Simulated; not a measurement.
# Cs2H6B6, r2SCAN: a self-consistent calculation at fixed positions

Program: an electronic-structure code (development build), plane waves with its own PAW datasets. The cell is strained, with displaced atoms. It was generated, and needn't be a real material.

## Input

Lengths are in Å, energies in eV and positions fractional. Keys for the starting density, mixing and convergence are left out.

```yaml
crystal:
  lattice:
    - [0.016311, 4.773042, 4.6281]
    - [4.709919, -0.035062, 4.679473]
    - [4.695166, 4.809662, -0.020308]
  atoms:
    - { symbol: Cs, position: [0.252713, 0.245905, 0.253686] }
    - { symbol: Cs, position: [0.74777, 0.746656, 0.750088] }
    - { symbol: H, position: [0.760796, 0.251012, 0.238844] }
    - { symbol: H, position: [0.236482, 0.753244, 0.249687] }
    - { symbol: H, position: [0.247729, 0.757857, 0.75332] }
    - { symbol: H, position: [0.757337, 0.23964, 0.755944] }
    - { symbol: H, position: [0.254261, 0.238766, 0.747958] }
    - { symbol: H, position: [0.754857, 0.760243, 0.249951] }
    - { symbol: B, position: [0.871924, 0.12715, 0.12553] }
    - { symbol: B, position: [0.1315, 0.864458, 0.12152] }
    - { symbol: B, position: [0.132992, 0.873299, 0.870356] }
    - { symbol: B, position: [0.872688, 0.121189, 0.867948] }
    - { symbol: B, position: [0.122044, 0.127025, 0.877056] }
    - { symbol: B, position: [0.873821, 0.87176, 0.135727] }
kpoints:
  mp_grid: { grid: [4, 4, 4], shift: [0.0, 0.5, 0.5] }
magnetization:
  spin_polarized: false
scf:
  occupations: { method: fermi_dirac }
  lower_state_search: "off"
hamiltonian:
  pseudopotentials: { kind: paw }
  xc: r2scan
basis:
  ecutwfc: 500
```

## Result

- Free energy: -12410.9539 eV per cell, -886.4967 eV per atom (its zero depends on the PAW datasets)
- Energy extrapolated to zero smearing: -12410.9539 eV per cell
- Valence electrons: 42
- k-points at the start of the run: 32
- Spin: not polarised

Electrons near each atom are the smooth valence density's integral over a sphere (radii in Å: Cs 1.40, H 0.66, B 1.15). The spheres may overlap, only waves up to 11 Å⁻¹ are summed, and the values aren't ionic charges.

| Atom | Electrons |
|---|---|
| Cs 1 | 6.69 |
| Cs 2 | 6.69 |
| H 3 | 0.85 |
| H 4 | 0.84 |
| H 5 | 0.88 |
| H 6 | 0.87 |
| H 7 | 0.83 |
| H 8 | 0.89 |
| B 9 | 3.83 |
| B 10 | 3.84 |
| B 11 | 3.88 |
| B 12 | 3.73 |
| B 13 | 3.86 |
| B 14 | 3.90 |

Long-wave Fourier components of the smooth valence density, as its integral over the cell times exp(-iG·r), in electrons:

| h k l | d, Å | Re | Im |
|---|---|---|---|
| 0 1 0 | 5.490 | 10.5 | 0.16 |
| 0 0 1 | 5.467 | 10.2 | 0.02 |
| 1 1 1 | 5.437 | 10.9 | 0.12 |
| 1 0 0 | 5.411 | 10.1 | -0.05 |
| 1 0 1 | 4.809 | -0.42 | -0.03 |
| 0 1 1 | 4.694 | -0.38 | 0.09 |
| 1 1 0 | 4.663 | -0.29 | -0.14 |
| 0 1 -1 | 3.373 | 8.94 | 0.07 |
| 1 1 2 | 3.360 | 9.00 | -0.29 |
| 1 -1 0 | 3.358 | 8.83 | -0.18 |
| 2 1 1 | 3.323 | 8.88 | -0.09 |
| 1 2 1 | 3.320 | 8.87 | 0.82 |
| 1 0 -1 | 3.297 | 8.57 | 0.10 |
| 1 -1 1 | 2.899 | 1.37 | 0.00 |

This state isn't known to be the ground state.
